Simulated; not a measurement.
# ITm, PBE: a self-consistent calculation at fixed positions

Program: an electronic-structure code (development build), plane waves with its own PAW datasets. The system is an isolated atom, molecule or cluster in a periodic box.

## Input

Lengths are in Å, energies in eV and positions fractional. Keys for the starting density, mixing and convergence are left out.

```yaml
crystal:
  lattice:
    - [9.804738, 0.0, 0.0]
    - [0.0, 9.452391, 0.0]
    - [0.0, 0.0, 9.66592]
  atoms:
    - { symbol: I, position: [0.340261, 0.678272, 0.571664] }
    - { symbol: Tm, position: [0.153298, 0.654674, 0.849086] }
kpoints:
  mp_grid: { grid: [1, 1, 1], shift: [0.0, 0.0, 0.0] }
magnetization:
  spin_polarized: false
scf:
  occupations: { method: fermi_dirac }
  lower_state_search: "off"
hamiltonian:
  pseudopotentials: { kind: paw }
  xc: pbe
basis:
  ecutwfc: 420
```

## Result

- Free energy: -20423.9424 eV per cell, -10211.9712 eV per atom (its zero depends on the PAW datasets)
- Energy extrapolated to zero smearing: -20423.6945 eV per cell
- Valence electrons: 40
- k-points at the start of the run: 1
- Spin: not polarised

Electrons near each atom are the smooth valence density's integral over a sphere (radii in Å: I 1.40, Tm 1.40). The spheres may overlap, only waves up to 11 Å⁻¹ are summed, and the values aren't ionic charges.

| Atom | Electrons |
|---|---|
| I 1 | 15.06 |
| Tm 2 | 20.74 |

Long-wave Fourier components of the smooth valence density, as its integral over the cell times exp(-iG·r), in electrons:

| h k l | d, Å | Re | Im |
|---|---|---|---|
| 1 0 0 | 9.805 | 3.49 | -31.5 |
| 0 0 1 | 9.666 | -2.23 | 24.6 |
| 0 1 0 | 9.452 | -19.2 | 32.4 |
| 1 0 1 | 6.883 | 33.8 | 7.79 |
| 1 0 -1 | 6.883 | -5.17 | -4.02 |
| 1 1 0 | 6.805 | 22.6 | 17.5 |
| 1 -1 0 | 6.805 | -28.7 | 12.9 |
| 0 1 1 | 6.758 | -20.6 | -14.9 |
| 0 1 -1 | 6.758 | 19.1 | 9.83 |
| 1 1 1 | 5.564 | -23.2 | 24.4 |
| 1 1 -1 | 5.564 | 5.45 | 0.20 |
| 1 -1 1 | 5.564 | -9.97 | -30.7 |
| 1 -1 -1 | 5.564 | 0.60 | 8.27 |
| 2 0 0 | 4.902 | -12.6 | -5.58 |

This state isn't known to be the ground state.
